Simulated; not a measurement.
# Cl6Sc2Cs2, PBE: a self-consistent calculation at fixed positions

Program: an electronic-structure code (development build), plane waves with its own PAW datasets. The cell is a slab in vacuum. It was generated, and needn't be a real material.

## Input

Lengths are in Å, energies in eV and positions fractional. Keys for the starting density, mixing and convergence are left out.

```yaml
crystal:
  lattice:
    - [7.295709, 0.0, 0.0]
    - [-3.656478, 6.410144, 0.0]
    - [0.0, 0.0, 16.658342]
  atoms:
    - { symbol: Cl, position: [0.146662, 0.785662, 0.336755] }
    - { symbol: Cl, position: [0.325081, 0.174402, 0.137417] }
    - { symbol: Cl, position: [0.145553, 0.302609, 0.325675] }
    - { symbol: Cl, position: [0.846858, 0.178884, 0.129525] }
    - { symbol: Cl, position: [0.686613, 0.833242, 0.315243] }
    - { symbol: Cl, position: [0.861541, 0.671541, 0.128604] }
    - { symbol: Sc, position: [0.021858, 0.017188, 0.217819] }
    - { symbol: Sc, position: [0.011369, 0.982996, 0.045217] }
    - { symbol: Cs, position: [0.358382, 0.65794, 0.13113] }
    - { symbol: Cs, position: [0.677476, 0.315977, 0.319493] }
kpoints:
  mp_grid: { grid: [3, 3, 1], shift: [0.0, 0.5, 0.0] }
magnetization:
  spin_polarized: false
scf:
  occupations: { method: fermi_dirac }
  lower_state_search: "off"
hamiltonian:
  pseudopotentials: { kind: paw }
  xc: pbe
basis:
  ecutwfc: 420
```

## Result

- Free energy: -22105.4499 eV per cell, -2210.5450 eV per atom (its zero depends on the PAW datasets)
- Energy extrapolated to zero smearing: -22105.3266 eV per cell
- Valence electrons: 82
- k-points at the start of the run: 5
- Spin: not polarised

Electrons near each atom are the smooth valence density's integral over a sphere (radii in Å: Cl 1.28, Sc 1.40, Cs 1.40). The spheres may overlap, only waves up to 11 Å⁻¹ are summed, and the values aren't ionic charges.

| Atom | Electrons |
|---|---|
| Cl 1 | 6.14 |
| Cl 2 | 6.30 |
| Cl 3 | 6.17 |
| Cl 4 | 6.22 |
| Cl 5 | 6.17 |
| Cl 6 | 6.24 |
| Sc 7 | 9.53 |
| Sc 8 | 9.57 |
| Cs 9 | 6.68 |
| Cs 10 | 6.68 |

Long-wave Fourier components of the smooth valence density, as the integral over the cell of the density times exp(-iG·r), in electrons:

| h k l | d, Å | Re | Im |
|---|---|---|---|
| 0 0 1 | 16.658 | 18.7 | -61.2 |
| 0 0 2 | 8.329 | -19.3 | -14.2 |
| 0 1 0 | 6.410 | 17.2 | -0.38 |
| 1 -1 0 | 6.345 | 18.0 | -0.63 |
| 1 0 0 | 6.337 | 21.1 | -1.04 |
| 0 1 1 | 5.982 | 8.42 | -9.77 |
| 0 1 -1 | 5.982 | 11.1 | 11.3 |
| 1 -1 1 | 5.929 | 12.0 | -11.8 |
| 1 -1 -1 | 5.929 | 11.1 | 10.6 |
| 1 0 1 | 5.923 | 9.21 | -14.3 |
| 1 0 -1 | 5.923 | 9.81 | 12.2 |
| 0 0 3 | 5.553 | 5.39 | -9.88 |
| 0 1 2 | 5.080 | -0.83 | -4.50 |
| 0 1 -2 | 5.080 | -0.56 | 9.90 |

This state isn't known to be the ground state.
